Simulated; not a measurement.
# ScO2Cu, r2SCAN0: a self-consistent calculation at fixed positions

Program: an electronic-structure code (development build), plane waves with its own PAW datasets. The cell is strained, with displaced atoms. It was generated, and needn't be a real material.

## Input

Lengths are in Å, energies in eV and positions fractional. Keys for the starting density, mixing and convergence are left out.

```yaml
crystal:
  lattice:
    - [1.621421, 2.812695, -0.004422]
    - [-1.628048, 2.816521, 0.002666]
    - [-1.638397, 0.938316, 5.766369]
  atoms:
    - { symbol: Sc, position: [0.530511, 0.9525, 0.517692] }
    - { symbol: O, position: [0.100975, 0.785805, 0.320449] }
    - { symbol: O, position: [0.904275, 0.210837, 0.688419] }
    - { symbol: Cu, position: [0.018708, 0.988799, 0.005219] }
kpoints:
  mp_grid: { grid: [3, 3, 1], shift: [0, 0, 0] }
magnetization:
  spin_polarized: false
scf:
  occupations: { method: gaussian, width: 0.0638 }
hamiltonian:
  pseudopotentials: { kind: paw }
  xc: r2scan0
basis:
  ecutwfc: 500
```

## Result

The hybrid ran on the mesh above. Its free energy and density were then corrected to a 6×7×3 mesh, by adding the change that an r2SCAN run showed between the two meshes.

- Free energy: -9910.6575 eV per cell, -2477.6644 eV per atom (its zero depends on the PAW datasets)
- Valence electrons: 42
- k-points at the start of the run: 5
- Spin: not polarised

Electrons near each atom are the smooth valence density's integral over a sphere (radii in Å: Sc 1.40, O 0.95, Cu 1.40). The spheres may overlap, only waves up to 11 Å⁻¹ are summed, and the values aren't ionic charges.

| Atom | Electrons |
|---|---|
| Sc 1 | 9.77 |
| O 2 | 5.79 |
| O 3 | 5.84 |
| Cu 4 | 19.08 |

Long-wave Fourier components of the smooth valence density, as its integral over the cell times exp(-iG·r), in electrons:

| h k l | d, Å | Re | Im |
|---|---|---|---|
| 0 0 1 | 5.763 | 3.97 | 0.51 |
| 0 0 2 | 2.881 | 14.3 | -1.93 |
| 0 1 1 | 2.782 | 15.2 | -0.68 |
| 1 1 0 | 2.778 | 14.8 | -1.33 |
| 1 0 0 | 2.773 | 15.3 | -0.64 |
| 1 0 -1 | 2.677 | 21.0 | -1.61 |
| 1 1 1 | 2.676 | 21.9 | -1.20 |
| 0 1 0 | 2.676 | 21.1 | 2.63 |
| 0 1 2 | 2.364 | 11.3 | 0.76 |
| 1 1 -1 | 2.359 | 10.9 | 0.74 |
| 1 0 1 | 2.352 | 11.0 | -3.12 |
| 1 0 -2 | 2.186 | 0.98 | -1.06 |
| 1 1 2 | 2.182 | 0.83 | -0.41 |
| 0 1 -1 | 2.180 | 1.28 | -0.80 |

This state isn't known to be the ground state.
